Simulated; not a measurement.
# Zn4Th, PBE: a self-consistent calculation at fixed positions

Program: an electronic-structure code (development build), plane waves with its own PAW datasets. The cell is disordered. It was generated, and needn't be a real material.

## Input

Lengths are in Å, energies in eV and positions fractional. Keys for the starting density, mixing and convergence are left out.

```yaml
crystal:
  lattice:
    - [4.381255, 0.75957, -0.24818]
    - [0.255732, 4.730129, 0.053566]
    - [0.542061, 0.19693, 4.915848]
  atoms:
    - { symbol: Zn, position: [0.482849, 0.403296, 0.533279] }
    - { symbol: Zn, position: [0.862488, 0.353373, 0.1617] }
    - { symbol: Zn, position: [0.946629, 0.530137, 0.699812] }
    - { symbol: Zn, position: [0.72848, 0.90188, 0.358775] }
    - { symbol: Th, position: [0.343638, 0.911473, 0.884026] }
kpoints:
  mp_grid: { grid: [4, 4, 4], shift: [0.5, 0.0, 0.5] }
magnetization:
  spin_polarized: false
scf:
  occupations: { method: fermi_dirac }
  lower_state_search: "off"
hamiltonian:
  pseudopotentials: { kind: paw }
  xc: pbe
basis:
  ecutwfc: 420
```

## Result

- Free energy: -26509.5107 eV per cell, -5301.9021 eV per atom (its zero depends on the PAW datasets)
- Energy extrapolated to zero smearing: -26509.4632 eV per cell
- Valence electrons: 60
- k-points at the start of the run: 32
- Spin: not polarised

Electrons near each atom are the smooth valence density's integral over a sphere (radii in Å: Zn 1.40, Th 1.40). The spheres may overlap, only waves up to 11 Å⁻¹ are summed, and the values aren't ionic charges.

| Atom | Electrons |
|---|---|
| Zn 1 | 11.48 |
| Zn 2 | 11.36 |
| Zn 3 | 11.57 |
| Zn 4 | 11.42 |
| Th 5 | 8.51 |

Long-wave Fourier components of the smooth valence density, as the integral over the cell of the density times exp(-iG·r), in electrons:

| h k l | d, Å | Re | Im |
|---|---|---|---|
| 0 0 1 | 4.936 | -8.79 | 0.26 |
| 0 1 0 | 4.614 | -10.1 | -2.34 |
| 1 0 0 | 4.337 | 0.93 | 14.1 |
| 1 1 0 | 3.577 | -6.71 | -2.65 |
| 0 1 1 | 3.449 | 1.16 | -9.08 |
| 1 0 1 | 3.338 | 20.6 | -4.30 |
| 0 1 -1 | 3.297 | 9.41 | 7.59 |
| 1 0 -1 | 3.183 | -4.14 | -5.04 |
| 1 1 1 | 3.004 | 1.09 | -19.8 |
| 1 -1 0 | 2.861 | -7.29 | -1.61 |
| 1 1 -1 | 2.800 | 0.83 | -11.5 |
| 1 -1 1 | 2.479 | -1.66 | -2.52 |
| 1 -1 -1 | 2.471 | -22.4 | 2.51 |
| 0 0 2 | 2.468 | -3.79 | -4.50 |

This state isn't known to be the ground state.
